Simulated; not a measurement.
# OBr2, a composed functional: a self-consistent calculation at fixed positions

Program: an electronic-structure code (development build), plane waves with its own PAW datasets. The system is an isolated atom, molecule or cluster in a periodic box.

## Input

Lengths are in Å, energies in eV and positions fractional. Keys for the starting density, mixing and convergence are left out.

```yaml
crystal:
  lattice:
    - [10.323095, 0.0, 0.0]
    - [0.0, 8.710144, 0.0]
    - [0.0, 0.0, 7.723312]
  atoms:
    - { symbol: O, position: [0.509342734, 0.574283867, 0.519888744] }
    - { symbol: Br, position: [0.640800655, 0.425716133, 0.514114923] }
    - { symbol: Br, position: [0.359199345, 0.472130422, 0.480111256] }
kpoints:
  mp_grid: { grid: [1, 1, 1], shift: [0, 0, 0] }
magnetization:
  spin_polarized: false
scf:
  occupations: { method: fixed }
hamiltonian:
  pseudopotentials: { kind: paw }
  xc: { exchange: pbesol, correlation: pbesol, exx: { coeff: 0.367 } }
basis:
  ecutwfc: 420
```

## Result

- Free energy: -6076.6767 eV per cell, -2025.5589 eV per atom (its zero depends on the PAW datasets)
- Valence electrons: 20
- k-points at the start of the run: 1
- Spin: not polarised

Electrons near each atom are the smooth valence density's integral over a sphere (radii in Å: O 0.95, Br 1.40). The spheres may overlap, only waves up to 11 Å⁻¹ are summed, and the values aren't ionic charges.

| Atom | Electrons |
|---|---|
| O 1 | 5.59 |
| Br 2 | 6.13 |
| Br 3 | 6.25 |

Long-wave Fourier components of the smooth valence density, as its integral over the cell times exp(-iG·r), in electrons:

| h k l | d, Å | Re | Im |
|---|---|---|---|
| 1 0 0 | 10.323 | -14.1 | 0.34 |
| 0 1 0 | 8.710 | -16.9 | -1.20 |
| 0 0 1 | 7.723 | -17.6 | 0.52 |
| 1 1 0 | 6.657 | 12.9 | -0.11 |
| 1 -1 0 | 6.657 | 10.8 | 0.28 |
| 1 0 1 | 6.184 | 11.6 | -0.88 |
| 1 0 -1 | 6.184 | 13.5 | 0.22 |
| 0 1 1 | 5.779 | 14.7 | 0.42 |
| 0 1 -1 | 5.779 | 15.1 | 1.20 |
| 2 0 0 | 5.162 | 3.37 | -0.60 |
| 1 1 1 | 5.042 | -10.5 | 0.97 |
| 1 1 -1 | 5.042 | -12.6 | -0.31 |
| 1 -1 1 | 5.042 | -9.16 | -0.16 |
| 1 -1 -1 | 5.042 | -10.3 | -0.65 |

This state isn't known to be the ground state.
